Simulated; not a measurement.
# WSr2O6Co, PBE: a self-consistent calculation at fixed positions

Program: an electronic-structure code (development build), plane waves with its own PAW datasets. The cell is strained, with displaced atoms. It was generated, and needn't be a real material.

## Input

Lengths are in Å, energies in eV and positions fractional. Keys for the starting density, mixing and convergence are left out.

```yaml
crystal:
  lattice:
    - [-0.080189, 3.984635, 3.785704]
    - [3.670799, 0.087383, 3.618131]
    - [3.808689, 3.954952, -0.050506]
  atoms:
    - { symbol: W, position: [0.031882, 0.990622, 0.006503] }
    - { symbol: Sr, position: [0.271388, 0.250069, 0.236126] }
    - { symbol: Sr, position: [0.750835, 0.737255, 0.763657] }
    - { symbol: O, position: [0.733399, 0.246441, 0.271997] }
    - { symbol: O, position: [0.263142, 0.767776, 0.2493] }
    - { symbol: O, position: [0.239429, 0.750287, 0.773086] }
    - { symbol: O, position: [0.74906, 0.254376, 0.747446] }
    - { symbol: O, position: [0.221296, 0.290853, 0.737675] }
    - { symbol: O, position: [0.729151, 0.776486, 0.252469] }
    - { symbol: Co, position: [0.481786, 0.506201, 0.500405] }
kpoints:
  mp_grid: { grid: [4, 4, 4], shift: [0.0, 0.0, 0.5] }
magnetization:
  spin_polarized: false
scf:
  occupations: { method: fermi_dirac, width: 0.0157 }
  lower_state_search: "off"
hamiltonian:
  pseudopotentials: { kind: paw }
  xc: pbe
basis:
  ecutwfc: 420
```

## Result

- Free energy: -26009.9071 eV per cell, -2600.9907 eV per atom (its zero depends on the PAW datasets)
- Energy extrapolated to zero smearing: -26009.9040 eV per cell
- Valence electrons: 87
- k-points at the start of the run: 32
- Spin: not polarised

Electrons near each atom are the smooth valence density's integral over a sphere (radii in Å: W 1.40, Sr 1.40, O 0.95, Co 1.39). The spheres may overlap, only waves up to 11 Å⁻¹ are summed, and the values aren't ionic charges.

| Atom | Electrons |
|---|---|
| W 1 | 13.84 |
| Sr 2 | 8.17 |
| Sr 3 | 8.15 |
| O 4 | 5.78 |
| O 5 | 5.86 |
| O 6 | 5.87 |
| O 7 | 5.71 |
| O 8 | 5.89 |
| O 9 | 5.77 |
| Co 10 | 18.19 |

Long-wave Fourier components of the smooth valence density, as its integral over the cell times exp(-iG·r), in electrons:

| h k l | d, Å | Re | Im |
|---|---|---|---|
| 1 0 0 | 4.507 | -5.94 | -3.32 |
| 0 0 1 | 4.460 | -3.93 | -0.40 |
| 1 1 1 | 4.373 | -4.81 | -2.66 |
| 0 1 0 | 4.243 | -5.08 | 1.07 |
| 1 0 1 | 3.924 | 20.6 | 1.82 |
| 0 1 1 | 3.775 | 20.9 | -1.98 |
| 1 1 0 | 3.721 | 20.7 | 0.58 |
| 2 1 1 | 2.743 | 17.6 | -0.67 |
| 1 1 2 | 2.743 | 18.2 | 1.54 |
| 1 0 -1 | 2.731 | 18.1 | -3.60 |
| 1 -1 0 | 2.699 | 16.9 | 1.38 |
| 0 1 -1 | 2.659 | 17.7 | 4.42 |
| 1 2 1 | 2.576 | 16.9 | 0.59 |
| 2 0 1 | 2.370 | -4.53 | -4.67 |

This state isn't known to be the ground state.
